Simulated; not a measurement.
# Li2Cu2V2O8, r2SCAN: a self-consistent calculation at fixed positions

Program: an electronic-structure code (development build), plane waves with its own PAW datasets. The cell is disordered. It was generated, and needn't be a real material.

## Input

Lengths are in Å, energies in eV and positions fractional. Keys for the starting density, mixing and convergence are left out.

```yaml
crystal:
  lattice:
    - [5.436982, 0.226808, -0.329714]
    - [-1.918616, 4.316994, -0.433115]
    - [1.451783, 0.711859, 5.984006]
  atoms:
    - { symbol: Li, position: [0.189192, 0.847022, 0.882781] }
    - { symbol: Li, position: [0.845788, 0.511626, 0.169307] }
    - { symbol: Cu, position: [0.219216, 0.294324, 0.134278] }
    - { symbol: Cu, position: [0.711103, 0.648792, 0.801225] }
    - { symbol: V, position: [0.64812, 0.104932, 0.553274] }
    - { symbol: V, position: [0.156061, 0.655764, 0.47691] }
    - { symbol: O, position: [0.79862, 0.048034, 0.150265] }
    - { symbol: O, position: [0.53114, 0.678574, 0.237451] }
    - { symbol: O, position: [0.703669, 0.224983, 0.907796] }
    - { symbol: O, position: [0.952918, 0.931486, 0.342748] }
    - { symbol: O, position: [0.51572, 0.891067, 0.035009] }
    - { symbol: O, position: [0.289467, 0.436773, 0.801715] }
    - { symbol: O, position: [0.324381, 0.29788, 0.538239] }
    - { symbol: O, position: [0.025965, 0.03764, 0.652216] }
kpoints:
  mp_grid: { grid: [4, 4, 3], shift: [0.5, 0.5, 0.0] }
magnetization:
  spin_polarized: false
scf:
  occupations: { method: fermi_dirac, width: 0.0228 }
  lower_state_search: "off"
hamiltonian:
  pseudopotentials: { kind: paw }
  xc: r2scan
basis:
  ecutwfc: 500
```

## Result

- Free energy: -24030.7478 eV per cell, -1716.4820 eV per atom (its zero depends on the PAW datasets)
- Energy extrapolated to zero smearing: -24030.7371 eV per cell
- Valence electrons: 118
- k-points at the start of the run: 24
- Spin: not polarised

Electrons near each atom are the smooth valence density's integral over a sphere (radii in Å: Li 1.40, Cu 1.40, V 1.40, O 0.95). The spheres may overlap, only waves up to 11 Å⁻¹ are summed, and the values aren't ionic charges.

| Atom | Electrons |
|---|---|
| Li 1 | 2.94 |
| Li 2 | 3.16 |
| Cu 3 | 18.44 |
| Cu 4 | 18.51 |
| V 5 | 11.69 |
| V 6 | 11.78 |
| O 7 | 5.49 |
| O 8 | 5.54 |
| O 9 | 5.53 |
| O 10 | 5.55 |
| O 11 | 5.52 |
| O 12 | 5.49 |
| O 13 | 5.47 |
| O 14 | 5.50 |

Long-wave Fourier components of the smooth valence density, as its integral over the cell times exp(-iG·r), in electrons:

| h k l | d, Å | Re | Im |
|---|---|---|---|
| 0 0 1 | 6.097 | 2.29 | 3.47 |
| 1 0 0 | 5.018 | -2.77 | 1.90 |
| 0 1 0 | 4.426 | -2.21 | -3.15 |
| 1 0 1 | 4.228 | -25.2 | -2.67 |
| 1 -1 0 | 4.117 | 20.4 | 15.1 |
| 1 -1 1 | 3.672 | 28.3 | 7.32 |
| 0 1 -1 | 3.607 | 3.11 | 0.90 |
| 1 0 -1 | 3.597 | 10.4 | 10.6 |
| 0 1 1 | 3.557 | -15.4 | -11.5 |
| 1 -1 -1 | 3.200 | -0.41 | 5.37 |
| 0 0 2 | 3.048 | -2.75 | -10.2 |
| 1 1 0 | 2.857 | -12.0 | 10.5 |
| 1 0 2 | 2.817 | -15.9 | -12.5 |
| 1 1 1 | 2.674 | -9.04 | -15.6 |

This state isn't known to be the ground state.
